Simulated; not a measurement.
# Si2, PBE: a self-consistent calculation at fixed positions

Program: an electronic-structure code (development build), plane waves with its own PAW datasets. The cell matches entry 9011998 of the Crystallography Open Database, at 1.044 times its volume per atom.

## Input

Lengths are in Å, energies in eV and positions fractional. Keys for the starting density, mixing and convergence are left out.

```yaml
crystal:
  lattice:
    - [0.0, 2.754349, 2.754349]
    - [2.754349, 0.0, 2.754349]
    - [2.754349, 2.754349, 0.0]
  atoms:
    - { symbol: Si, position: [0.0, 0.0, 0.0] }
    - { symbol: Si, position: [0.25, 0.25, 0.25] }
kpoints:
  mp_grid: { grid: [6, 6, 6], shift: [0.0, 0.0, 0.0] }
magnetization:
  spin_polarized: false
scf:
  occupations: { method: fermi_dirac }
  lower_state_search: "off"
hamiltonian:
  pseudopotentials: { kind: paw }
  xc: pbe
basis:
  ecutwfc: 420
```

## Result

- Free energy: -1271.5924 eV per cell, -635.7962 eV per atom (its zero depends on the PAW datasets)
- Energy extrapolated to zero smearing: -1271.5917 eV per cell
- Valence electrons: 8
- k-points at the start of the run: 16
- Spin: not polarised

Electrons near each atom are the smooth valence density's integral over a sphere (radii in Å: Si 1.40). The spheres may overlap, only waves up to 11 Å⁻¹ are summed, and the values aren't ionic charges.

| Atom | Electrons |
|---|---|
| Si 1 | 3.49 |
| Si 2 | 3.49 |

Long-wave Fourier components of the smooth valence density, as its integral over the cell times exp(-iG·r), in electrons:

| h k l | d, Å | Re | Im |
|---|---|---|---|
| 0 0 1 | 3.180 | 1.29 | -1.29 |
| 0 1 0 | 3.180 | 1.29 | -1.29 |
| 1 0 0 | 3.180 | 1.29 | -1.29 |
| 1 1 1 | 3.180 | 1.29 | 1.29 |
| 0 1 -1 | 1.948 | -0.03 | 0.00 |
| 1 0 -1 | 1.948 | -0.03 | 0.00 |
| 1 1 2 | 1.948 | -0.03 | 0.00 |
| 1 2 1 | 1.948 | -0.03 | 0.00 |
| 1 -1 0 | 1.948 | -0.03 | 0.00 |
| 2 1 1 | 1.948 | -0.03 | 0.00 |
| 0 1 2 | 1.661 | -0.24 | -0.24 |
| 0 2 1 | 1.661 | -0.24 | -0.24 |
| 1 0 2 | 1.661 | -0.24 | -0.24 |
| 1 2 2 | 1.661 | -0.24 | 0.24 |

This state isn't known to be the ground state.
